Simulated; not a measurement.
# Tb2Au2O4, PBE +U: a self-consistent calculation at fixed positions

Program: an electronic-structure code (development build), plane waves with its own PAW datasets. The cell is a known structure type with other elements put in, at an estimated volume. It was generated, and needn't be a real material.

## Input

Lengths are in Å, energies in eV and positions fractional. Keys for the starting density, mixing and convergence are left out.

```yaml
crystal:
  lattice:
    - [4.06458612, 0.0, 0.0]
    - [2.03229356, -5.93317319, 0.0]
    - [0.0, 0.0, -5.93160792]
  atoms:
    - { symbol: Tb, position: [0.312, 0.376, 0.75], spin: 6.0 }
    - { symbol: Tb, position: [0.688, 0.624, 0.25], spin: 6.0 }
    - { symbol: Au, position: [0.984, 0.032, 0.75] }
    - { symbol: Au, position: [0.016, 0.968, 0.25] }
    - { symbol: O, position: [0.118, 0.764, 0.0] }
    - { symbol: O, position: [0.882, 0.236, 0.5] }
    - { symbol: O, position: [0.882, 0.236, 0.0] }
    - { symbol: O, position: [0.118, 0.764, 0.5] }
kpoints:
  mp_grid: { grid: [5, 3, 3], shift: [0.0, 0.5, 0.0] }
magnetization:
  spin_polarized: true
scf:
  occupations: { method: gaussian, width: 0.0209 }
hamiltonian:
  pseudopotentials: { kind: paw }
  xc: pbe
  hubbard:
    projectors: all-electron-ortho-atomic
    sites: [{ species: Tb, l: f, u_eff: 5.45 }]
basis:
  ecutwfc: 420
```

## Result

- Free energy: -48450.8472 eV per cell, -6056.3559 eV per atom (its zero depends on the PAW datasets)
- Energy extrapolated to zero smearing: -48450.8463 eV per cell
- Valence electrons: 100
- k-points at the start of the run: 23 (the crystal's symmetry wasn't imposed)
- Spin: collinear
- Total spin moment of the cell: about 12.5 μB

Electrons near each atom are the smooth valence density's integral over a sphere (radii in Å: Tb 1.40, Au 1.40, O 0.95). The spheres may overlap, only waves up to 11 Å⁻¹ are summed, and the values aren't ionic charges. The spin moments are the program's own, from other spheres that don't overlap.

| Atom | Electrons | Spin moment, μB |
|---|---|---|
| Tb 1 | 16.56 | 6.04 |
| Tb 2 | 16.56 | 6.04 |
| Au 3 | 18.47 | -0.05 |
| Au 4 | 18.47 | -0.05 |
| O 5 | 5.67 | -0.04 |
| O 6 | 5.67 | -0.04 |
| O 7 | 5.67 | -0.04 |
| O 8 | 5.67 | -0.04 |

Long-wave Fourier components of the smooth valence density, as its integral over the cell times exp(-iG·r), in electrons:

| h k l | d, Å | Re | Im |
|---|---|---|---|
| 0 1 0 | 5.933 | 11.5 | 0.00 |
| 0 1 1 | 4.195 | 25.6 | 0.00 |
| 0 1 -1 | 4.195 | -25.6 | 0.00 |
| 1 1 0 | 3.845 | 32.3 | 0.00 |
| 1 0 0 | 3.845 | 32.3 | 0.00 |
| 1 1 1 | 3.227 | -19.9 | 0.00 |
| 1 1 -1 | 3.227 | 19.8 | 0.00 |
| 1 0 1 | 3.227 | 19.9 | 0.00 |
| 1 0 -1 | 3.227 | -19.8 | 0.00 |
| 0 2 0 | 2.967 | 3.98 | 0.00 |
| 0 0 2 | 2.966 | -28.4 | 0.00 |
| 1 2 0 | 2.835 | 30.7 | 0.00 |
| 1 -1 0 | 2.835 | 30.7 | 0.00 |
| 0 2 1 | 2.653 | -12.5 | 0.00 |

This state isn't known to be the ground state. An open f shell has many self-consistent states, and a run often ends in a higher one.
